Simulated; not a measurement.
# TlBiN3O6, a composed functional: a self-consistent calculation at fixed positions

Program: an electronic-structure code (development build), plane waves with its own PAW datasets. The cell is a slab in vacuum. It was generated, and needn't be a real material.

## Input

Lengths are in Å, energies in eV and positions fractional. Keys for the starting density, mixing and convergence are left out.

```yaml
crystal:
  lattice:
    - [5.561785, 0.0, 0.0]
    - [0.280812, 5.375285, 0.0]
    - [0.0, 0.0, 14.38498]
  atoms:
    - { symbol: Tl, position: [0.003119, 0.022284, 0.242795] }
    - { symbol: Bi, position: [0.499859, 0.507144, 0.052585] }
    - { symbol: "N", position: [0.500994, 0.524646, 0.241424] }
    - { symbol: "N", position: [0.007538, 0.500516, 0.050903] }
    - { symbol: "N", position: [0.495311, 0.008209, 0.045274] }
    - { symbol: O, position: [0.242123, 0.521774, 0.243521] }
    - { symbol: O, position: [0.764001, 0.515161, 0.243438] }
    - { symbol: O, position: [0.0051, 0.243787, 0.051089] }
    - { symbol: O, position: [0.994291, 0.762507, 0.048555] }
    - { symbol: O, position: [0.504823, 0.025497, 0.335547] }
    - { symbol: O, position: [0.495055, 0.012187, 0.15022] }
kpoints:
  mp_grid: { grid: [3, 4, 1], shift: [0.0, 0.5, 0.0] }
magnetization:
  spin_polarized: false
scf:
  occupations: { method: gaussian, width: 0.2866 }
  lower_state_search: "off"
hamiltonian:
  pseudopotentials: { kind: paw }
  xc: { exchange: { rpw86: 0.46, slater: 0.54 }, correlation: lda }
basis:
  ecutwfc: 420
```

## Result

- Free energy: -28204.8225 eV per cell, -2564.0748 eV per atom (its zero depends on the PAW datasets)
- Energy extrapolated to zero smearing: -28204.4904 eV per cell
- Valence electrons: 79
- k-points at the start of the run: 6
- Spin: not polarised

Electrons near each atom are the smooth valence density's integral over a sphere (radii in Å: Tl 1.40, Bi 1.40, N 1.02, O 0.95). The spheres may overlap, only waves up to 11 Å⁻¹ are summed, and the values aren't ionic charges.

| Atom | Electrons |
|---|---|
| Tl 1 | 11.04 |
| Bi 2 | 12.49 |
| N 3 | 4.81 |
| N 4 | 5.13 |
| N 5 | 4.52 |
| O 6 | 5.47 |
| O 7 | 5.45 |
| O 8 | 5.56 |
| O 9 | 5.52 |
| O 10 | 5.18 |
| O 11 | 5.45 |

Long-wave Fourier components of the smooth valence density, as its integral over the cell times exp(-iG·r), in electrons:

| h k l | d, Å | Re | Im |
|---|---|---|---|
| 0 0 1 | 14.385 | 35.8 | -50.4 |
| 0 0 2 | 7.192 | -4.55 | -22.5 |
| 1 0 0 | 5.554 | -5.30 | -0.52 |
| 0 1 0 | 5.375 | -4.61 | -0.52 |
| 1 0 1 | 5.181 | -1.11 | 2.32 |
| 1 0 -1 | 5.181 | -0.57 | -3.33 |
| 0 1 1 | 5.035 | -10.2 | -0.04 |
| 0 1 -1 | 5.035 | -9.10 | 1.10 |
| 0 0 3 | 4.795 | 14.5 | -2.07 |
| 1 0 2 | 4.396 | -2.75 | -0.01 |
| 1 0 -2 | 4.396 | -1.77 | -0.22 |
| 0 1 2 | 4.306 | -6.16 | 6.66 |
| 0 1 -2 | 4.306 | -7.08 | -6.04 |
| 1 1 0 | 3.967 | 4.26 | -0.85 |

This state isn't known to be the ground state.
